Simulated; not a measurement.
# CoCs2Cl6, a composed functional: a self-consistent calculation at fixed positions

Program: an electronic-structure code (development build), plane waves with its own PAW datasets. The cell is a known structure type with other elements put in, then strained and with its atoms displaced. It was generated, and needn't be a real material.

## Input

Lengths are in Å, energies in eV and positions fractional. Keys for the starting density, mixing and convergence are left out.

```yaml
crystal:
  lattice:
    - [-0.299718, 5.018672, 4.978617]
    - [5.157097, -0.373103, 5.052002]
    - [5.126967, 5.061928, -0.342973]
  atoms:
    - { symbol: Co, position: [0.990878, 0.0066, 0.012245] }
    - { symbol: Cs, position: [0.27408, 0.251675, 0.262585] }
    - { symbol: Cs, position: [0.739586, 0.708555, 0.773577] }
    - { symbol: Cl, position: [0.776844, 0.217405, 0.233556] }
    - { symbol: Cl, position: [0.261098, 0.769411, 0.226131] }
    - { symbol: Cl, position: [0.25804, 0.716043, 0.802944] }
    - { symbol: Cl, position: [0.758988, 0.235274, 0.785345] }
    - { symbol: Cl, position: [0.22305, 0.259937, 0.752579] }
    - { symbol: Cl, position: [0.785928, 0.754429, 0.256094] }
kpoints:
  mp_grid: { grid: [3, 3, 3], shift: [0.5, 0.5, 0.5] }
magnetization:
  spin_polarized: false
scf:
  occupations: { method: cold, width: 0.1753 }
  lower_state_search: "off"
hamiltonian:
  pseudopotentials: { kind: paw }
  xc: { exchange: r2scan, correlation: pbesol }
basis:
  ecutwfc: 500
```

## Result

- Free energy: -23058.1528 eV per cell, -2562.0170 eV per atom (its zero depends on the PAW datasets)
- Energy extrapolated to zero smearing: -23058.1876 eV per cell
- Valence electrons: 77
- k-points at the start of the run: 14
- Spin: not polarised

Electrons near each atom are the smooth valence density's integral over a sphere (radii in Å: Co 1.39, Cs 1.40, Cl 1.28). The spheres may overlap, only waves up to 11 Å⁻¹ are summed, and the values aren't ionic charges.

| Atom | Electrons |
|---|---|
| Co 1 | 16.11 |
| Cs 2 | 6.69 |
| Cs 3 | 6.69 |
| Cl 4 | 6.19 |
| Cl 5 | 6.11 |
| Cl 6 | 6.10 |
| Cl 7 | 6.15 |
| Cl 8 | 6.12 |
| Cl 9 | 6.14 |

Long-wave Fourier components of the smooth valence density, as its integral over the cell times exp(-iG·r), in electrons:

| h k l | d, Å | Re | Im |
|---|---|---|---|
| 0 1 0 | 6.221 | 14.7 | -0.88 |
| 0 0 1 | 6.176 | 20.5 | -1.59 |
| 1 0 0 | 6.100 | 16.9 | 0.80 |
| 1 1 1 | 5.653 | 22.6 | -1.36 |
| 0 1 1 | 5.278 | 14.4 | -4.37 |
| 1 0 1 | 5.206 | 13.9 | -0.41 |
| 1 1 0 | 5.169 | 14.6 | 0.36 |
| 1 -1 0 | 3.835 | 13.4 | 3.42 |
| 0 1 -1 | 3.829 | 12.6 | 5.37 |
| 1 0 -1 | 3.799 | 13.3 | 2.22 |
| 1 2 1 | 3.595 | 12.6 | -2.21 |
| 1 1 2 | 3.590 | 13.2 | -1.78 |
| 2 1 1 | 3.526 | 12.9 | 0.87 |
| 1 -1 1 | 3.258 | 8.17 | 0.86 |

This state isn't known to be the ground state.
